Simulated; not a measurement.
# SiSc2C2, PBE: a self-consistent calculation at fixed positions

Program: an electronic-structure code (development build), plane waves with its own PAW datasets. The cell is a known structure type with other elements put in, at an estimated volume. It was generated, and needn't be a real material.

## Input

Lengths are in Å, energies in eV and positions fractional. Keys for the starting density, mixing and convergence are left out.

```yaml
crystal:
  lattice:
    - [0.0, 3.52323, 0.0]
    - [3.52323, 0.0, 0.0]
    - [1.761615, 1.761615, -5.653703]
  atoms:
    - { symbol: Si, position: [0.0, 0.0, 0.0] }
    - { symbol: Sc, position: [0.34759, 0.34759, 0.30482] }
    - { symbol: Sc, position: [0.65241, 0.65241, 0.69518] }
    - { symbol: C, position: [0.13816, 0.13816, 0.72368] }
    - { symbol: C, position: [0.86184, 0.86184, 0.27632] }
kpoints:
  mp_grid: { grid: [5, 5, 3], shift: [0.5, 0.5, 0.5] }
magnetization:
  spin_polarized: false
scf:
  occupations: { method: fermi_dirac, width: 0.0157 }
  lower_state_search: "off"
hamiltonian:
  pseudopotentials: { kind: paw }
  xc: pbe
basis:
  ecutwfc: 420
```

## Result

- Free energy: -5409.5222 eV per cell, -1081.9044 eV per atom (its zero depends on the PAW datasets)
- Energy extrapolated to zero smearing: -5409.5212 eV per cell
- Valence electrons: 34
- k-points at the start of the run: 24
- Spin: not polarised

Electrons near each atom are the smooth valence density's integral over a sphere (radii in Å: Si 1.40, Sc 1.40, C 1.06). The spheres may overlap, only waves up to 11 Å⁻¹ are summed, and the values aren't ionic charges.

| Atom | Electrons |
|---|---|
| Si 1 | 5.17 |
| Sc 2 | 9.57 |
| Sc 3 | 9.57 |
| C 4 | 4.06 |
| C 5 | 4.06 |

Long-wave Fourier components of the smooth valence density, as its integral over the cell times exp(-iG·r), in electrons:

| h k l | d, Å | Re | Im |
|---|---|---|---|
| 0 0 1 | 5.654 | -4.59 | 0.00 |
| 0 1 0 | 3.364 | -2.95 | 0.00 |
| 0 1 1 | 3.364 | -2.95 | 0.00 |
| 1 0 0 | 3.364 | -2.95 | 0.00 |
| 1 0 1 | 3.364 | -2.95 | 0.00 |
| 0 0 2 | 2.827 | -12.8 | 0.00 |
| 0 1 2 | 2.574 | 7.65 | 0.00 |
| 0 1 -1 | 2.574 | 7.64 | 0.00 |
| 1 0 2 | 2.574 | 7.65 | 0.00 |
| 1 0 -1 | 2.574 | 7.64 | 0.00 |
| 1 1 1 | 2.491 | 15.1 | 0.00 |
| 1 -1 0 | 2.491 | 15.1 | 0.00 |
| 1 1 0 | 2.280 | -3.42 | 0.00 |
| 1 1 2 | 2.280 | -3.42 | 0.00 |

This state isn't known to be the ground state.
